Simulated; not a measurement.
# SC2OH6, r2SCAN: a self-consistent calculation at fixed positions

Program: an electronic-structure code (development build), plane waves with its own PAW datasets. The system is an isolated atom, molecule or cluster in a periodic box.

## Input

Lengths are in Å, energies in eV and positions fractional. Keys for the starting density, mixing and convergence are left out.

```yaml
crystal:
  lattice:
    - [11.017609, 0.0, 0.0]
    - [0.0, 10.349191, 0.0]
    - [0.0, 0.0, 10.37094]
  atoms:
    - { symbol: S, position: [0.33661338, 0.440615355, 0.64672805] }
    - { symbol: C, position: [0.455674667, 0.533225263, 0.582249583] }
    - { symbol: O, position: [0.512908242, 0.478289412, 0.479360797] }
    - { symbol: C, position: [0.606331362, 0.551601235, 0.439283443] }
    - { symbol: H, position: [0.332536954, 0.354014362, 0.546347565] }
    - { symbol: H, position: [0.4096286, 0.627817495, 0.516942993] }
    - { symbol: H, position: [0.52255399, 0.577071605, 0.641799497] }
    - { symbol: H, position: [0.575931119, 0.645985638, 0.384824233] }
    - { symbol: H, position: [0.650629088, 0.52897496, 0.35327195] }
    - { symbol: H, position: [0.667463046, 0.596762287, 0.50795144] }
kpoints:
  mp_grid: { grid: [1, 1, 1], shift: [0.0, 0.0, 0.0] }
magnetization:
  spin_polarized: false
scf:
  occupations: { method: fermi_dirac }
  lower_state_search: "off"
hamiltonian:
  pseudopotentials: { kind: paw }
  xc: r2scan
basis:
  ecutwfc: 500
```

## Result

- Free energy: -2071.3307 eV per cell, -207.1331 eV per atom (its zero depends on the PAW datasets)
- Energy extrapolated to zero smearing: -2071.3307 eV per cell
- Valence electrons: 26
- k-points at the start of the run: 1
- Spin: not polarised

Electrons near each atom are the smooth valence density's integral over a sphere (radii in Å: S 1.32, C 1.06, O 0.95, H 0.66). The spheres may overlap, only waves up to 11 Å⁻¹ are summed, and the values aren't ionic charges.

| Atom | Electrons |
|---|---|
| S 1 | 5.70 |
| C 2 | 4.73 |
| O 3 | 6.13 |
| C 4 | 4.96 |
| H 5 | 0.73 |
| H 6 | 0.71 |
| H 7 | 0.92 |
| H 8 | 0.81 |
| H 9 | 0.94 |
| H 10 | 0.89 |

Long-wave Fourier components of the smooth valence density, as its integral over the cell times exp(-iG·r), in electrons:

| h k l | d, Å | Re | Im |
|---|---|---|---|
| 1 0 0 | 11.018 | -19.6 | -2.27 |
| 0 0 1 | 10.371 | -20.7 | 3.96 |
| 0 1 0 | 10.349 | -22.7 | 0.94 |
| 1 0 1 | 7.552 | 22.2 | -1.42 |
| 1 0 -1 | 7.552 | 10.2 | 2.65 |
| 1 1 0 | 7.543 | 14.1 | 0.30 |
| 1 -1 0 | 7.543 | 20.6 | 3.12 |
| 0 1 1 | 7.326 | 20.1 | -4.66 |
| 0 1 -1 | 7.326 | 16.3 | 2.18 |
| 1 1 1 | 6.100 | -18.2 | 2.06 |
| 1 1 -1 | 6.100 | -6.05 | 0.00 |
| 1 -1 1 | 6.100 | -20.9 | 0.93 |
| 1 -1 -1 | 6.100 | -12.3 | -4.20 |
| 2 0 0 | 5.509 | 7.48 | 0.77 |

This state isn't known to be the ground state.
